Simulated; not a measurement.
# Mg4Sn4Sr4, a composed functional: a self-consistent calculation at fixed positions

Program: an electronic-structure code (development build), plane waves with its own PAW datasets. The cell is strained, with displaced atoms. It was generated, and needn't be a real material.

## Input

Lengths are in Å, energies in eV and positions fractional. Keys for the starting density, mixing and convergence are left out.

```yaml
crystal:
  lattice:
    - [8.043221, 0.053085, 0.042609]
    - [0.031929, 4.853188, -0.03324]
    - [0.045578, -0.059115, 8.505198]
  atoms:
    - { symbol: Mg, position: [0.636444, 0.31289, 0.090363] }
    - { symbol: Mg, position: [0.8637, 0.787527, 0.564722] }
    - { symbol: Mg, position: [0.158347, 0.26207, 0.460089] }
    - { symbol: Mg, position: [0.360788, 0.767402, 0.943882] }
    - { symbol: Sn, position: [0.269223, 0.221035, 0.122341] }
    - { symbol: Sn, position: [0.227066, 0.773243, 0.607675] }
    - { symbol: Sn, position: [0.78581, 0.24923, 0.375057] }
    - { symbol: Sn, position: [0.729868, 0.736133, 0.861048] }
    - { symbol: Sr, position: [0.513206, 0.261846, 0.677512] }
    - { symbol: Sr, position: [0.009534, 0.750079, 0.216348] }
    - { symbol: Sr, position: [0.997439, 0.271446, 0.81052] }
    - { symbol: Sr, position: [0.459407, 0.754899, 0.316468] }
kpoints:
  mp_grid: { grid: [3, 4, 2], shift: [0.0, 0.5, 0.0] }
magnetization:
  spin_polarized: false
scf:
  occupations: { method: methfessel_paxton, width: 0.0337 }
  lower_state_search: "off"
hamiltonian:
  pseudopotentials: { kind: paw }
  xc: { exchange: b88, correlation: pbe }
basis:
  ecutwfc: 420
```

## Result

- Free energy: -46116.2735 eV per cell, -3843.0228 eV per atom (its zero depends on the PAW datasets)
- Energy extrapolated to zero smearing: -46116.2735 eV per cell
- Valence electrons: 136
- k-points at the start of the run: 12
- Spin: not polarised

Electrons near each atom are the smooth valence density's integral over a sphere (radii in Å: Mg 1.40, Sn 1.40, Sr 1.40). The spheres may overlap, only waves up to 11 Å⁻¹ are summed, and the values aren't ionic charges.

| Atom | Electrons |
|---|---|
| Mg 1 | 8.90 |
| Mg 2 | 8.99 |
| Mg 3 | 9.00 |
| Mg 4 | 8.90 |
| Sn 5 | 12.43 |
| Sn 6 | 12.47 |
| Sn 7 | 12.42 |
| Sn 8 | 12.40 |
| Sr 9 | 8.07 |
| Sr 10 | 8.09 |
| Sr 11 | 8.07 |
| Sr 12 | 8.12 |

Long-wave Fourier components of the smooth valence density, as the integral over the cell of the density times exp(-iG·r), in electrons:

| h k l | d, Å | Re | Im |
|---|---|---|---|
| 0 0 1 | 8.504 | -4.95 | -1.13 |
| 1 0 0 | 8.042 | 0.95 | -2.87 |
| 1 0 1 | 5.875 | -17.7 | 1.67 |
| 1 0 -1 | 5.812 | -11.2 | 0.04 |
| 0 1 0 | 4.853 | 0.51 | 0.51 |
| 0 0 2 | 4.252 | 4.28 | -2.48 |
| 0 1 -1 | 4.240 | 13.8 | -0.69 |
| 0 1 1 | 4.190 | -20.9 | 0.03 |
| 1 1 0 | 4.179 | 3.54 | -5.65 |
| 1 -1 0 | 4.131 | 0.30 | -5.21 |
| 2 0 0 | 4.021 | -22.0 | 3.45 |
| 1 0 2 | 3.776 | -21.0 | -4.38 |
| 1 1 -1 | 3.760 | -6.85 | -2.10 |
| 1 0 -2 | 3.742 | 20.0 | -9.44 |

This state isn't known to be the ground state.
